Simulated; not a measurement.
# S6Ba2Ag2Ho2, PBEsol: a self-consistent calculation at fixed positions

Program: an electronic-structure code (development build), plane waves with its own PAW datasets. The cell is a known structure type with other elements put in, at an estimated volume. It was generated, and needn't be a real material.

## Input

Lengths are in Å, energies in eV and positions fractional. Keys for the starting density, mixing and convergence are left out.

```yaml
crystal:
  lattice:
    - [0.0, 4.00621024, 0.0]
    - [8.65317402, -2.00310512, 0.0]
    - [1.94359098, 0.0, -8.26708438]
  atoms:
    - { symbol: S, position: [0.5, 0.0, 0.5] }
    - { symbol: S, position: [0.6764, 0.3528, 0.6986] }
    - { symbol: S, position: [0.3236, 0.6472, 0.3014] }
    - { symbol: S, position: [0.0, 0.0, 0.0] }
    - { symbol: S, position: [0.3263, 0.6526, 0.8683] }
    - { symbol: S, position: [0.6737, 0.3474, 0.1317] }
    - { symbol: Ba, position: [0.136, 0.272, 0.4315] }
    - { symbol: Ba, position: [0.864, 0.728, 0.5685] }
    - { symbol: Ag, position: [0.5138, 0.0276, 0.7911] }
    - { symbol: Ag, position: [0.4862, 0.9724, 0.2089] }
    - { symbol: Ho, position: [0.1638, 0.3276, 0.9195] }
    - { symbol: Ho, position: [0.8362, 0.6724, 0.0805] }
kpoints:
  mp_grid: { grid: [5, 2, 2], shift: [0.0, 0.0, 0.5] }
magnetization:
  spin_polarized: false
scf:
  occupations: { method: gaussian, width: 0.0108 }
  lower_state_search: "off"
hamiltonian:
  pseudopotentials: { kind: paw }
  xc: pbesol
basis:
  ecutwfc: 420
```

## Result

- Free energy: -54508.4471 eV per cell, -4542.3706 eV per atom (its zero depends on the PAW datasets)
- Energy extrapolated to zero smearing: -54508.4421 eV per cell
- Valence electrons: 136
- k-points at the start of the run: 10
- Spin: not polarised

Electrons near each atom are the smooth valence density's integral over a sphere (radii in Å: S 1.32, Ba 1.40, Ag 1.40, Ho 1.40). The spheres may overlap, only waves up to 11 Å⁻¹ are summed, and the values aren't ionic charges.

| Atom | Electrons |
|---|---|
| S 1 | 5.38 |
| S 2 | 5.33 |
| S 3 | 5.33 |
| S 4 | 5.32 |
| S 5 | 5.35 |
| S 6 | 5.35 |
| Ba 7 | 7.39 |
| Ba 8 | 7.39 |
| Ag 9 | 17.98 |
| Ag 10 | 17.98 |
| Ho 11 | 18.96 |
| Ho 12 | 18.96 |

Long-wave Fourier components of the smooth valence density, as its integral over the cell times exp(-iG·r), in electrons:

| h k l | d, Å | Re | Im |
|---|---|---|---|
| 0 1 0 | 8.424 | 12.7 | 0.00 |
| 0 0 1 | 8.267 | 31.8 | 0.00 |
| 0 1 1 | 6.719 | 10.2 | 0.00 |
| 0 1 -1 | 5.323 | -23.1 | 0.00 |
| 0 2 0 | 4.212 | 2.86 | 0.00 |
| 0 2 1 | 4.157 | -3.93 | 0.00 |
| 0 0 2 | 4.133 | -1.13 | 0.00 |
| 0 1 2 | 4.101 | 1.86 | 0.00 |
| 1 0 0 | 3.897 | -13.4 | 0.00 |
| 1 -1 0 | 3.897 | -13.4 | 0.00 |
| 1 0 1 | 3.600 | 12.6 | 0.00 |
| 1 -1 -1 | 3.600 | 12.6 | 0.00 |
| 1 0 -1 | 3.455 | 0.65 | 0.00 |
| 1 -1 1 | 3.455 | 0.65 | 0.00 |

This state isn't known to be the ground state.
